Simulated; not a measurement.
# CsBH4, PBE: a self-consistent calculation at fixed positions

Program: an electronic-structure code (development build), plane waves with its own PAW datasets. The cell is a crystal's, with a point defect. It was generated, and needn't be a real material.

## Input

Lengths are in Å, energies in eV and positions fractional. Keys for the starting density, mixing and convergence are left out.

```yaml
crystal:
  lattice:
    - [2.620884, 2.550279, 0.036995]
    - [2.63213, -2.562037, 0.053993]
    - [-0.066273, 0.012944, -3.957764]
  atoms:
    - { symbol: Cs, position: [0.00909, 0.00868, 0.995752] }
    - { symbol: B, position: [0.491561, 0.499286, 0.488222] }
    - { symbol: H, position: [0.488546, 0.263147, 0.673989] }
    - { symbol: H, position: [0.506836, 0.735641, 0.664947] }
    - { symbol: H, position: [0.252343, 0.506035, 0.330784] }
    - { symbol: H, position: [0.742928, 0.500746, 0.327412] }
kpoints:
  mp_grid: { grid: [5, 5, 5], shift: [0.5, 0.5, 0.0] }
magnetization:
  spin_polarized: false
scf:
  occupations: { method: fermi_dirac }
  lower_state_search: "off"
hamiltonian:
  pseudopotentials: { kind: paw }
  xc: pbe
basis:
  ecutwfc: 420
```

## Result

- Free energy: -5889.9104 eV per cell, -981.6517 eV per atom (its zero depends on the PAW datasets)
- Energy extrapolated to zero smearing: -5889.9104 eV per cell
- Valence electrons: 16
- k-points at the start of the run: 63
- Spin: not polarised

Electrons near each atom are the smooth valence density's integral over a sphere (radii in Å: Cs 1.40, B 1.15, H 0.66). The spheres may overlap, only waves up to 11 Å⁻¹ are summed, and the values aren't ionic charges.

| Atom | Electrons |
|---|---|
| Cs 1 | 6.82 |
| B 2 | 4.18 |
| H 3 | 0.86 |
| H 4 | 0.90 |
| H 5 | 0.94 |
| H 6 | 0.87 |

Long-wave Fourier components of the smooth valence density, as its integral over the cell times exp(-iG·r), in electrons:

| h k l | d, Å | Re | Im |
|---|---|---|---|
| 0 0 1 | 3.956 | 0.94 | -0.03 |
| 0 1 0 | 3.671 | 0.51 | -0.19 |
| 1 0 0 | 3.655 | 0.57 | -0.37 |
| 0 1 -1 | 2.730 | 4.39 | -1.43 |
| 1 0 -1 | 2.711 | 4.32 | 0.94 |
| 1 0 1 | 2.659 | 4.19 | -1.01 |
| 0 1 1 | 2.653 | 4.20 | 1.05 |
| 1 1 0 | 2.625 | 3.53 | -0.17 |
| 1 -1 0 | 2.556 | 3.39 | 0.07 |
| 1 1 -1 | 2.223 | 0.33 | -0.11 |
| 1 1 1 | 2.154 | 0.25 | -0.19 |
| 1 -1 1 | 2.153 | 0.22 | 0.00 |
| 1 -1 -1 | 2.141 | 0.17 | -0.18 |
| 0 0 2 | 1.978 | 0.13 | 0.10 |

This state isn't known to be the ground state.
